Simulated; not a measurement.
# S4Bi4Br4, r2SCAN: a self-consistent calculation at fixed positions

Program: an electronic-structure code (development build), plane waves with its own PAW datasets. The cell is a known structure type with other elements put in, then strained and with its atoms displaced. It was generated, and needn't be a real material.

## Input

Lengths are in Å, energies in eV and positions fractional. Keys for the starting density, mixing and convergence are left out.

```yaml
crystal:
  lattice:
    - [8.171072, -0.004535, -0.008365]
    - [-0.002338, 4.210448, -0.000388]
    - [-0.010783, -0.000969, 10.552962]
  atoms:
    - { symbol: S, position: [0.792992, 0.250819, 0.961866] }
    - { symbol: S, position: [0.699032, 0.751187, 0.433046] }
    - { symbol: S, position: [0.326102, 0.213092, 0.54295] }
    - { symbol: S, position: [0.164342, 0.639373, 0.036476] }
    - { symbol: Bi, position: [0.151077, 0.305665, 0.883091] }
    - { symbol: Bi, position: [0.37078, 0.706518, 0.357259] }
    - { symbol: Bi, position: [0.658644, 0.290077, 0.614464] }
    - { symbol: Bi, position: [0.865855, 0.66219, 0.136219] }
    - { symbol: Br, position: [0.523662, 0.251403, 0.182634] }
    - { symbol: Br, position: [0.974035, 0.727517, 0.679167] }
    - { symbol: Br, position: [0.022581, 0.20048, 0.307706] }
    - { symbol: Br, position: [0.461212, 0.754058, 0.806263] }
kpoints:
  mp_grid: { grid: [3, 4, 2], shift: [0.0, 0.5, 0.5] }
magnetization:
  spin_polarized: false
scf:
  occupations: { method: fermi_dirac, width: 0.0251 }
  lower_state_search: "off"
hamiltonian:
  pseudopotentials: { kind: paw }
  xc: r2scan
basis:
  ecutwfc: 500
```

## Result

- Free energy: -64443.7026 eV per cell, -5370.3086 eV per atom (its zero depends on the PAW datasets)
- Energy extrapolated to zero smearing: -64443.7026 eV per cell
- Valence electrons: 112
- k-points at the start of the run: 12
- Spin: not polarised

Electrons near each atom are the smooth valence density's integral over a sphere (radii in Å: S 1.32, Bi 1.40, Br 1.40). The spheres may overlap, only waves up to 11 Å⁻¹ are summed, and the values aren't ionic charges.

| Atom | Electrons |
|---|---|
| S 1 | 5.16 |
| S 2 | 5.15 |
| S 3 | 5.11 |
| S 4 | 5.60 |
| Bi 5 | 12.82 |
| Bi 6 | 12.51 |
| Bi 7 | 12.47 |
| Bi 8 | 12.58 |
| Br 9 | 6.05 |
| Br 10 | 6.02 |
| Br 11 | 6.06 |
| Br 12 | 6.02 |

Long-wave Fourier components of the smooth valence density, as its integral over the cell times exp(-iG·r), in electrons:

| h k l | d, Å | Re | Im |
|---|---|---|---|
| 0 0 1 | 10.553 | 0.50 | -3.61 |
| 1 0 0 | 8.171 | 0.37 | 1.10 |
| 1 0 -1 | 6.467 | 18.7 | -3.73 |
| 1 0 1 | 6.454 | 21.5 | -2.97 |
| 0 0 2 | 5.277 | -0.97 | -0.04 |
| 1 0 -2 | 4.437 | -25.7 | 3.89 |
| 1 0 2 | 4.428 | 27.7 | -1.56 |
| 0 1 0 | 4.210 | -15.1 | -1.65 |
| 2 0 0 | 4.085 | -2.99 | 1.84 |
| 0 1 -1 | 3.911 | -20.5 | -2.74 |
| 0 1 1 | 3.910 | 9.03 | -0.24 |
| 2 0 -1 | 3.813 | -18.7 | 1.46 |
| 2 0 1 | 3.807 | 18.6 | -5.52 |
| 1 -1 0 | 3.744 | -3.89 | -0.23 |

This state isn't known to be the ground state.
